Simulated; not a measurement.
# I6Ni2Fe, PBEsol: a self-consistent calculation at fixed positions

Program: an electronic-structure code (development build), plane waves with its own PAW datasets. The cell is a known structure type with other elements put in, at an estimated volume. It was generated, and needn't be a real material.

## Input

Lengths are in Å, energies in eV and positions fractional. Keys for the starting density, mixing and convergence are left out.

```yaml
crystal:
  lattice:
    - [10.170753, 0.0, 0.0]
    - [-5.085376, 8.808133, 0.0]
    - [0.0, 0.0, 4.314869]
  atoms:
    - { symbol: I, position: [0.2531, 0.0, 0.5] }
    - { symbol: I, position: [0.7469, 0.7469, 0.5] }
    - { symbol: I, position: [0.0, 0.2531, 0.5] }
    - { symbol: Ni, position: [0.3333, 0.6667, 0.5] }
    - { symbol: Ni, position: [0.6667, 0.3333, 0.5] }
    - { symbol: Fe, position: [0.0, 0.0, 0.0] }
    - { symbol: I, position: [0.6035, 0.0, 0.0] }
    - { symbol: I, position: [0.3965, 0.3965, 0.0] }
    - { symbol: I, position: [0.0, 0.6035, 0.0] }
kpoints:
  mp_grid: { grid: [2, 2, 4], shift: [0.0, 0.0, 0.5] }
magnetization:
  spin_polarized: false
scf:
  occupations: { method: fermi_dirac }
  lower_state_search: "off"
hamiltonian:
  pseudopotentials: { kind: paw }
  xc: pbesol
basis:
  ecutwfc: 420
```

## Result

- Free energy: -60639.4475 eV per cell, -6737.7164 eV per atom (its zero depends on the PAW datasets)
- Energy extrapolated to zero smearing: -60638.8413 eV per cell
- Valence electrons: 154
- k-points at the start of the run: 6
- Spin: not polarised

Electrons near each atom are the smooth valence density's integral over a sphere (radii in Å: I 1.40, Ni 1.38, Fe 1.40). The spheres may overlap, only waves up to 11 Å⁻¹ are summed, and the values aren't ionic charges.

| Atom | Electrons |
|---|---|
| I 1 | 14.90 |
| I 2 | 14.90 |
| I 3 | 14.90 |
| Ni 4 | 16.63 |
| Ni 5 | 16.63 |
| Fe 6 | 14.65 |
| I 7 | 14.92 |
| I 8 | 14.92 |
| I 9 | 14.92 |

Long-wave Fourier components of the smooth valence density, as its integral over the cell times exp(-iG·r), in electrons:

| h k l | d, Å | Re | Im |
|---|---|---|---|
| 0 1 0 | 8.808 | 3.80 | 0.00 |
| 1 0 0 | 8.808 | 3.80 | 0.00 |
| 1 -1 0 | 8.808 | 3.79 | 0.00 |
| 1 1 0 | 5.085 | 12.9 | 1.99 |
| 1 -2 0 | 5.085 | 12.9 | 1.99 |
| 2 -1 0 | 5.085 | 12.9 | -1.99 |
| 0 2 0 | 4.404 | 4.84 | 0.00 |
| 2 0 0 | 4.404 | 4.84 | 0.00 |
| 2 -2 0 | 4.404 | 4.88 | 0.00 |
| 0 0 1 | 4.315 | -17.4 | 0.00 |
| 0 1 1 | 3.875 | 8.68 | 0.00 |
| 0 1 -1 | 3.875 | 8.68 | 0.00 |
| 1 0 1 | 3.875 | 8.68 | 0.00 |
| 1 0 -1 | 3.875 | 8.68 | 0.00 |

This state isn't known to be the ground state.
